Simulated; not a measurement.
# HoMn2Si2, PBE +U: a self-consistent calculation at fixed positions

Program: an electronic-structure code (development build), plane waves with its own PAW datasets. The cell is a known structure type with other elements put in, at an estimated volume. It was generated, and needn't be a real material.

## Input

Lengths are in Å, energies in eV and positions fractional. Keys for the starting density, mixing and convergence are left out.

```yaml
crystal:
  lattice:
    - [0.0, 4.08802959, 0.0]
    - [4.08802959, 0.0, 0.0]
    - [2.04401429, 2.04401429, -5.02419271]
  atoms:
    - { symbol: Ho, position: [0.0, 0.0, 0.0], spin: 4.0 }
    - { symbol: Mn, position: [0.75, 0.25, 0.5], spin: 4.5 }
    - { symbol: Mn, position: [0.25, 0.75, 0.5], spin: 4.5 }
    - { symbol: Si, position: [0.375, 0.375, 0.25] }
    - { symbol: Si, position: [0.625, 0.625, 0.75] }
kpoints:
  mp_grid: { grid: [5, 5, 4], shift: [0.5, 0.5, 0.5] }
magnetization:
  spin_polarized: true
scf:
  occupations: { method: fermi_dirac, width: 0.0286 }
hamiltonian:
  pseudopotentials: { kind: paw }
  xc: pbe
  hubbard:
    projectors: all-electron-ortho-atomic
    sites:
      - { species: Ho, l: f, u: 4.84, j: 0.53 }
      - { species: Mn, l: d, u: 6.25, j: 0.94 }
basis:
  ecutwfc: 420
```

## Result

- Free energy: -20385.3737 eV per cell, -4077.0747 eV per atom (its zero depends on the PAW datasets)
- Energy extrapolated to zero smearing: -20385.3713 eV per cell
- Valence electrons: 59
- k-points at the start of the run: 50 (the crystal's symmetry wasn't imposed)
- Spin: collinear
- Total spin moment of the cell: about 12.1 μB

Electrons near each atom are the smooth valence density's integral over a sphere (radii in Å: Ho 1.40, Mn 1.40, Si 1.40). The spheres may overlap, only waves up to 11 Å⁻¹ are summed, and the values aren't ionic charges. The spin moments are the program's own, from other spheres that don't overlap.

| Atom | Electrons | Spin moment, μB |
|---|---|---|
| Ho 1 | 18.78 | 3.99 |
| Mn 2 | 14.57 | 3.88 |
| Mn 3 | 14.57 | 3.88 |
| Si 4 | 3.76 | -0.13 |
| Si 5 | 3.76 | -0.13 |

Long-wave Fourier components of the smooth valence density, as its integral over the cell times exp(-iG·r), in electrons:

| h k l | d, Å | Re | Im |
|---|---|---|---|
| 0 0 1 | 5.024 | -8.43 | 0.00 |
| 0 1 0 | 3.787 | 12.8 | 0.00 |
| 1 0 0 | 3.787 | 12.8 | 0.00 |
| 0 1 1 | 3.787 | 12.8 | 0.00 |
| 1 0 1 | 3.787 | 12.8 | 0.00 |
| 1 -1 0 | 2.891 | -5.21 | 0.00 |
| 1 1 1 | 2.891 | -5.22 | 0.00 |
| 0 1 -1 | 2.591 | 12.9 | 0.00 |
| 1 0 -1 | 2.591 | 12.9 | 0.00 |
| 0 1 2 | 2.591 | 12.9 | 0.00 |
| 1 0 2 | 2.591 | 12.9 | 0.00 |
| 0 0 2 | 2.512 | 28.7 | 0.00 |
| 1 1 0 | 2.506 | 29.8 | 0.00 |
| 1 -1 1 | 2.506 | 29.8 | 0.00 |

A later search on this cell and these settings reached a lower state, so the state above isn't the ground state. An open f shell has many self-consistent states, and a run often ends in a higher one.
